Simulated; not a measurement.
# Ag4O2, PBE with spin-orbit coupling: a self-consistent calculation at fixed positions

Program: an electronic-structure code (development build), plane waves with its own PAW datasets. The cell matches entry 4318188 of the Crystallography Open Database, at 1.016 times its volume per atom.

## Input

Lengths are in Å, energies in eV and positions fractional. Keys for the starting density, mixing and convergence are left out.

```yaml
crystal:
  lattice:
    - [4.75491242, 0.0, 0.0]
    - [0.0, 4.75491242, 0.0]
    - [0.0, 0.0, 4.75491242]
  atoms:
    - { symbol: Ag, position: [0.0, 0.0, 0.0] }
    - { symbol: Ag, position: [0.0, 0.5, 0.5] }
    - { symbol: Ag, position: [0.5, 0.5, 0.0] }
    - { symbol: Ag, position: [0.5, 0.0, 0.5] }
    - { symbol: O, position: [0.25, 0.25, 0.25] }
    - { symbol: O, position: [0.75, 0.75, 0.75] }
kpoints:
  mp_grid: { grid: [4, 4, 4], shift: [0.5, 0.5, 0.5] }
magnetization:
  noncollinear: true
  spin_orbit: true
scf:
  occupations: { method: methfessel_paxton, width: 0.0524 }
hamiltonian:
  pseudopotentials: { kind: paw_fr }
  xc: pbe
basis:
  ecutwfc: 420
```

## Result

- Free energy: -31502.0588 eV per cell, -5250.3431 eV per atom (its zero depends on the PAW datasets)
- Energy extrapolated to zero smearing: -31502.0588 eV per cell
- Valence electrons: 88
- k-points at the start of the run: 4
- Spin: spinor wavefunctions, with every site's spin moment under 0.01 μB

Electrons near each atom are the smooth valence density's integral over a sphere (radii in Å: Ag 1.40, O 0.95). The spheres may overlap, only waves up to 11 Å⁻¹ are summed, and the values aren't ionic charges.

| Atom | Electrons |
|---|---|
| Ag 1 | 18.12 |
| Ag 2 | 18.12 |
| Ag 3 | 18.12 |
| Ag 4 | 18.12 |
| O 5 | 5.66 |
| O 6 | 5.66 |

Long-wave Fourier components of the smooth valence density, as its integral over the cell times exp(-iG·r), in electrons:

| h k l | d, Å | Re | Im |
|---|---|---|---|
| 0 1 1 | 3.362 | -9.36 | 0.00 |
| 0 1 -1 | 3.362 | 9.36 | 0.00 |
| 1 0 1 | 3.362 | -9.36 | 0.00 |
| 1 0 -1 | 3.362 | 9.36 | 0.00 |
| 1 1 0 | 3.362 | -9.36 | 0.00 |
| 1 -1 0 | 3.362 | 9.36 | 0.00 |
| 1 1 1 | 2.745 | 47.2 | 0.00 |
| 1 1 -1 | 2.745 | 47.2 | 0.00 |
| 1 -1 1 | 2.745 | 47.2 | 0.00 |
| 1 -1 -1 | 2.745 | 47.2 | 0.00 |
| 0 0 2 | 2.377 | 34.0 | 0.00 |
| 0 2 0 | 2.377 | 34.0 | 0.00 |
| 2 0 0 | 2.377 | 34.0 | 0.00 |
| 1 1 2 | 1.941 | 5.77 | 0.00 |

This state isn't known to be the ground state.
